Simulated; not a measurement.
# B2Ir6Na2, r2SCAN: a self-consistent calculation at fixed positions

Program: an electronic-structure code (development build), plane waves with its own PAW datasets. The cell is a known structure type with other elements put in, then strained and with its atoms displaced. It was generated, and needn't be a real material.

## Input

Lengths are in Å, energies in eV and positions fractional. Keys for the starting density, mixing and convergence are left out.

```yaml
crystal:
  lattice:
    - [2.713765, 4.745174, 0.046444]
    - [-2.73592, 4.757965, 0.037757]
    - [0.00862, 0.048237, 5.394675]
  atoms:
    - { symbol: B, position: [0.322441, 0.3393, 0.519993] }
    - { symbol: B, position: [0.690767, 0.66196, 0.468165] }
    - { symbol: Ir, position: [0.514692, 0.531945, 0.201012] }
    - { symbol: Ir, position: [0.483699, 0.010361, 0.257077] }
    - { symbol: Ir, position: [0.018984, 0.466046, 0.250973] }
    - { symbol: Ir, position: [0.038667, 0.478055, 0.755012] }
    - { symbol: Ir, position: [0.460459, 0.045793, 0.817239] }
    - { symbol: Ir, position: [0.512145, 0.495956, 0.746327] }
    - { symbol: Na, position: [0.995773, 0.979391, 0.009674] }
    - { symbol: Na, position: [0.025058, 0.968224, 0.515583] }
kpoints:
  mp_grid: { grid: [4, 4, 4], shift: [0.0, 0.0, 0.0] }
magnetization:
  spin_polarized: false
scf:
  occupations: { method: cold, width: 0.0774 }
  lower_state_search: "off"
hamiltonian:
  pseudopotentials: { kind: paw }
  xc: r2scan
basis:
  ecutwfc: 500
```

## Result

- Free energy: -74980.0767 eV per cell, -7498.0077 eV per atom (its zero depends on the PAW datasets)
- Energy extrapolated to zero smearing: -74980.0778 eV per cell
- Valence electrons: 126
- k-points at the start of the run: 36
- Spin: not polarised

Electrons near each atom are the smooth valence density's integral over a sphere (radii in Å: B 1.15, Ir 1.40, Na 1.40). The spheres may overlap, only waves up to 11 Å⁻¹ are summed, and the values aren't ionic charges.

| Atom | Electrons |
|---|---|
| B 1 | 3.99 |
| B 2 | 3.62 |
| Ir 3 | 16.21 |
| Ir 4 | 16.50 |
| Ir 5 | 16.47 |
| Ir 6 | 16.56 |
| Ir 7 | 16.32 |
| Ir 8 | 16.29 |
| Na 9 | 8.56 |
| Na 10 | 8.47 |

Long-wave Fourier components of the smooth valence density, as its integral over the cell times exp(-iG·r), in electrons:

| h k l | d, Å | Re | Im |
|---|---|---|---|
| 0 0 1 | 5.394 | 4.94 | -0.46 |
| 1 1 0 | 4.751 | -14.6 | -2.77 |
| 0 1 0 | 4.737 | -14.0 | -4.55 |
| 1 0 0 | 4.718 | -13.3 | -8.25 |
| 1 1 1 | 3.597 | -5.73 | 2.37 |
| 1 0 1 | 3.572 | -1.86 | 1.09 |
| 0 1 1 | 3.570 | 6.86 | -3.15 |
| 0 1 -1 | 3.549 | -1.77 | 0.88 |
| 1 1 -1 | 3.534 | 6.68 | -2.46 |
| 1 0 -1 | 3.531 | -9.08 | -0.33 |
| 1 2 0 | 2.744 | -2.43 | 14.0 |
| 2 1 0 | 2.733 | -2.36 | 11.3 |
| 1 -1 0 | 2.725 | -1.21 | -2.67 |
| 0 0 2 | 2.697 | -33.8 | 0.74 |

This state isn't known to be the ground state.
